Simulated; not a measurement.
# Fe2C2O6, PBE +U: a self-consistent calculation at fixed positions

Program: an electronic-structure code (development build), plane waves with its own PAW datasets. The cell matches entry 9016640 of the Crystallography Open Database, at 1.048 times its volume per atom.

## Input

Lengths are in Å, energies in eV and positions fractional. Keys for the starting density, mixing and convergence are left out.

```yaml
crystal:
  lattice:
    - [2.37498313, 1.37119214, 5.18405589]
    - [-2.37498313, 1.37119214, 5.18405589]
    - [0.0, -2.74239445, 5.18405589]
  atoms:
    - { symbol: Fe, position: [0.0, 0.0, 0.0], spin: 4.0 }
    - { symbol: Fe, position: [0.5, 0.5, 0.5], spin: -4.0 }
    - { symbol: C, position: [0.25, 0.25, 0.25] }
    - { symbol: C, position: [0.75, 0.75, 0.75] }
    - { symbol: O, position: [0.5241, 0.9759, 0.25] }
    - { symbol: O, position: [0.25, 0.5241, 0.9759] }
    - { symbol: O, position: [0.9759, 0.25, 0.5241] }
    - { symbol: O, position: [0.4759, 0.0241, 0.75] }
    - { symbol: O, position: [0.75, 0.4759, 0.0241] }
    - { symbol: O, position: [0.0241, 0.75, 0.4759] }
kpoints:
  mp_grid: { grid: [5, 5, 5], shift: [0.0, 0.0, 0.0] }
magnetization:
  spin_polarized: true
scf:
  occupations: { method: fermi_dirac }
hamiltonian:
  pseudopotentials: { kind: paw }
  xc: pbe
  hubbard:
    projectors: all-electron-ortho-atomic
    sites: [{ species: Fe, l: d, u_eff: 5.53 }]
basis:
  ecutwfc: 420
```

## Result

- Free energy: -12862.8032 eV per cell, -1286.2803 eV per atom (its zero depends on the PAW datasets)
- Energy extrapolated to zero smearing: -12862.8032 eV per cell
- Valence electrons: 76
- k-points at the start of the run: 63 (the crystal's symmetry wasn't imposed)
- Spin: collinear
- Total spin moment of the cell: about 0.0 μB

Electrons near each atom are the smooth valence density's integral over a sphere (radii in Å: Fe 1.40, C 1.06, O 0.95). The spheres may overlap, only waves up to 11 Å⁻¹ are summed, and the values aren't ionic charges. The spin moments are the program's own, from other spheres that don't overlap.

| Atom | Electrons | Spin moment, μB |
|---|---|---|
| Fe 1 | 15.13 | 3.52 |
| Fe 2 | 15.13 | -3.52 |
| C 3 | 5.77 | 0.00 |
| C 4 | 5.77 | 0.00 |
| O 5 | 5.95 | 0.00 |
| O 6 | 5.95 | 0.00 |
| O 7 | 5.95 | 0.00 |
| O 8 | 5.95 | 0.00 |
| O 9 | 5.95 | 0.00 |
| O 10 | 5.95 | 0.00 |

Long-wave Fourier components of the smooth valence density, as its integral over the cell times exp(-iG·r), in electrons:

| h k l | d, Å | Re | Im |
|---|---|---|---|
| 0 1 0 | 3.977 | 0.03 | 0.00 |
| 0 0 1 | 3.977 | -0.03 | 0.00 |
| 0 1 1 | 3.636 | 12.9 | 0.00 |
| 1 0 1 | 3.636 | 13.0 | 0.00 |
| 1 1 0 | 3.636 | 13.0 | 0.00 |
| 1 1 2 | 2.826 | 31.5 | 0.00 |
| 1 2 1 | 2.826 | 31.5 | 0.00 |
| 2 1 1 | 2.826 | 31.5 | 0.00 |
| 2 2 2 | 2.592 | -6.71 | 0.00 |
| 2 1 2 | 2.481 | -0.17 | 0.00 |
| 2 2 1 | 2.481 | 0.17 | 0.00 |
| 1 -1 0 | 2.375 | 12.9 | 0.00 |
| 0 1 -1 | 2.375 | 13.0 | 0.00 |
| 1 0 -1 | 2.375 | 12.9 | 0.00 |

This state isn't known to be the ground state.
